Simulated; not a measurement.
# K2Sn2Sb2, HSE06: a self-consistent calculation at fixed positions

Program: an electronic-structure code (development build), plane waves with its own PAW datasets. The cell matches entry 1008470 of the Crystallography Open Database, at 1.025 times its volume per atom.

## Input

Lengths are in Å, energies in eV and positions fractional. Keys for the starting density, mixing and convergence are left out.

```yaml
crystal:
  lattice:
    - [2.19325, 3.79882, 0.0]
    - [-2.19325, 3.79882, 0.0]
    - [0.0, 0.0, 13.251262]
  atoms:
    - { symbol: K, position: [0.3333, 0.3334, 0.7018] }
    - { symbol: K, position: [0.6666, 0.6667, 0.2018] }
    - { symbol: Sn, position: [0.0, 0.0, 0.0] }
    - { symbol: Sn, position: [0.0, 0.0, 0.5] }
    - { symbol: Sb, position: [0.3333, 0.3334, 0.3923] }
    - { symbol: Sb, position: [0.6666, 0.6667, 0.8923] }
kpoints:
  mp_grid: { grid: [3, 3, 1], shift: [0, 0, 0] }
magnetization:
  spin_polarized: false
scf:
  occupations: { method: fermi_dirac, width: 0.0246 }
hamiltonian:
  pseudopotentials: { kind: paw }
  xc: hse06
basis:
  ecutwfc: 420
```

## Result

The hybrid ran on the mesh above. Its free energy and density were then corrected to a 5×5×2 mesh, by adding the change that a PBE run showed between the two meshes.

- Free energy: -28113.7452 eV per cell, -4685.6242 eV per atom (its zero depends on the PAW datasets)
- Valence electrons: 76
- k-points at the start of the run: 4
- Spin: not polarised

Electrons near each atom are the smooth valence density's integral over a sphere (radii in Å: K 1.40, Sn 1.40, Sb 1.40). The spheres may overlap, only waves up to 11 Å⁻¹ are summed, and the values aren't ionic charges.

| Atom | Electrons |
|---|---|
| K 1 | 7.83 |
| K 2 | 7.83 |
| Sn 3 | 12.19 |
| Sn 4 | 12.19 |
| Sb 5 | 13.14 |
| Sb 6 | 13.14 |

Long-wave Fourier components of the smooth valence density, as its integral over the cell times exp(-iG·r), in electrons:

| h k l | d, Å | Re | Im |
|---|---|---|---|
| 0 0 2 | 6.626 | 17.7 | 17.2 |
| 0 1 0 | 3.799 | 2.92 | 0.01 |
| 1 0 0 | 3.799 | 2.92 | -0.01 |
| 1 1 0 | 3.799 | 2.93 | 0.00 |
| 0 1 1 | 3.652 | -1.53 | 17.0 |
| 0 1 -1 | 3.652 | 1.54 | 17.0 |
| 1 0 1 | 3.652 | -1.54 | 17.0 |
| 1 0 -1 | 3.652 | 1.53 | 17.0 |
| 1 1 1 | 3.652 | 1.53 | -17.0 |
| 1 1 -1 | 3.652 | -1.53 | -17.0 |
| 0 0 4 | 3.313 | 3.95 | 18.0 |
| 0 1 2 | 3.296 | 20.0 | -6.40 |
| 0 1 -2 | 3.296 | 20.0 | 6.41 |
| 1 0 2 | 3.296 | 20.0 | -6.41 |

This state isn't known to be the ground state.
